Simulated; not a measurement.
# Ba2I2F4O6Be4B2, PBE: a self-consistent calculation at fixed positions

Program: an electronic-structure code (development build), plane waves with its own PAW datasets. The cell is a stack of two films. It was generated, and needn't be a real material.

## Input

Lengths are in Å, energies in eV and positions fractional. Keys for the starting density, mixing and convergence are left out.

```yaml
crystal:
  lattice:
    - [8.492179, -0.043862, 0.047812]
    - [0.598936, -4.584365, 0.007816]
    - [0.052897, -0.009429, 9.514081]
  atoms:
    - { symbol: Ba, position: [0.028074, 0.764419, 0.124852] }
    - { symbol: Ba, position: [0.682385, 0.264839, 0.378133] }
    - { symbol: I, position: [0.503576, 0.774062, 0.128617] }
    - { symbol: I, position: [0.2038, 0.284134, 0.383024] }
    - { symbol: F, position: [0.843969, 0.776463, 0.373841] }
    - { symbol: F, position: [0.854737, 0.285613, 0.125758] }
    - { symbol: O, position: [0.494105, 0.728243, 0.652763] }
    - { symbol: O, position: [0.982169, 0.790033, 0.602755] }
    - { symbol: F, position: [0.272437, 0.98241, 0.831497] }
    - { symbol: F, position: [0.740396, 0.260565, 0.62487] }
    - { symbol: Be, position: [0.453606, 0.899426, 0.800271] }
    - { symbol: Be, position: [0.568529, 0.345044, 0.658928] }
    - { symbol: Be, position: [0.101716, 0.07609, 0.861447] }
    - { symbol: Be, position: [0.914362, 0.162403, 0.597108] }
    - { symbol: B, position: [0.540353, 0.351447, 0.938088] }
    - { symbol: B, position: [0.003354, 0.617985, 0.72809] }
    - { symbol: O, position: [0.026362, 0.767741, 0.857936] }
    - { symbol: O, position: [0.004217, 0.311001, 0.732471] }
    - { symbol: O, position: [0.516077, 0.203631, 0.807958] }
    - { symbol: O, position: [0.537973, 0.665595, 0.933192] }
kpoints:
  mp_grid: { grid: [2, 4, 2], shift: [0.5, 0.0, 0.5] }
magnetization:
  spin_polarized: false
scf:
  occupations: { method: fermi_dirac }
  lower_state_search: "off"
hamiltonian:
  pseudopotentials: { kind: paw }
  xc: pbe
basis:
  ecutwfc: 420
```

## Result

- Free energy: -34258.8460 eV per cell, -1712.9423 eV per atom (its zero depends on the PAW datasets)
- Energy extrapolated to zero smearing: -34258.7885 eV per cell
- Valence electrons: 132
- k-points at the start of the run: 8
- Spin: not polarised

Electrons near each atom are the smooth valence density's integral over a sphere (radii in Å: Ba 1.40, I 1.40, F 0.96, O 0.95, Be 1.31, B 1.15). The spheres may overlap, only waves up to 11 Å⁻¹ are summed, and the values aren't ionic charges.

| Atom | Electrons |
|---|---|
| Ba 1 | 7.34 |
| Ba 2 | 7.38 |
| I 3 | 15.24 |
| I 4 | 15.06 |
| F 5 | 6.67 |
| F 6 | 6.65 |
| O 7 | 5.63 |
| O 8 | 5.78 |
| F 9 | 6.83 |
| F 10 | 6.87 |
| Be 11 | 4.63 |
| Be 12 | 3.77 |
| Be 13 | 3.87 |
| Be 14 | 3.59 |
| B 15 | 3.67 |
| B 16 | 4.63 |
| O 17 | 5.86 |
| O 18 | 5.88 |
| O 19 | 5.92 |
| O 20 | 5.90 |

Long-wave Fourier components of the smooth valence density, as its integral over the cell times exp(-iG·r), in electrons:

| h k l | d, Å | Re | Im |
|---|---|---|---|
| 0 0 1 | 9.514 | 1.26 | 2.12 |
| 1 0 0 | 8.415 | 0.08 | 4.41 |
| 1 0 1 | 6.337 | -11.1 | -3.27 |
| 1 0 -1 | 6.269 | -16.6 | -3.19 |
| 0 0 2 | 4.757 | -11.6 | 0.87 |
| 0 1 0 | 4.581 | 1.86 | 3.63 |
| 1 1 0 | 4.272 | 0.11 | -11.7 |
| 2 0 0 | 4.207 | 23.2 | -5.60 |
| 1 0 2 | 4.160 | 15.7 | 7.10 |
| 0 1 1 | 4.131 | 4.23 | 23.8 |
| 0 1 -1 | 4.125 | 2.82 | 15.0 |
| 1 0 -2 | 4.122 | -21.6 | 0.24 |
| 1 1 1 | 3.908 | 7.30 | -4.16 |
| 1 1 -1 | 3.887 | 9.27 | -24.3 |

This state isn't known to be the ground state.
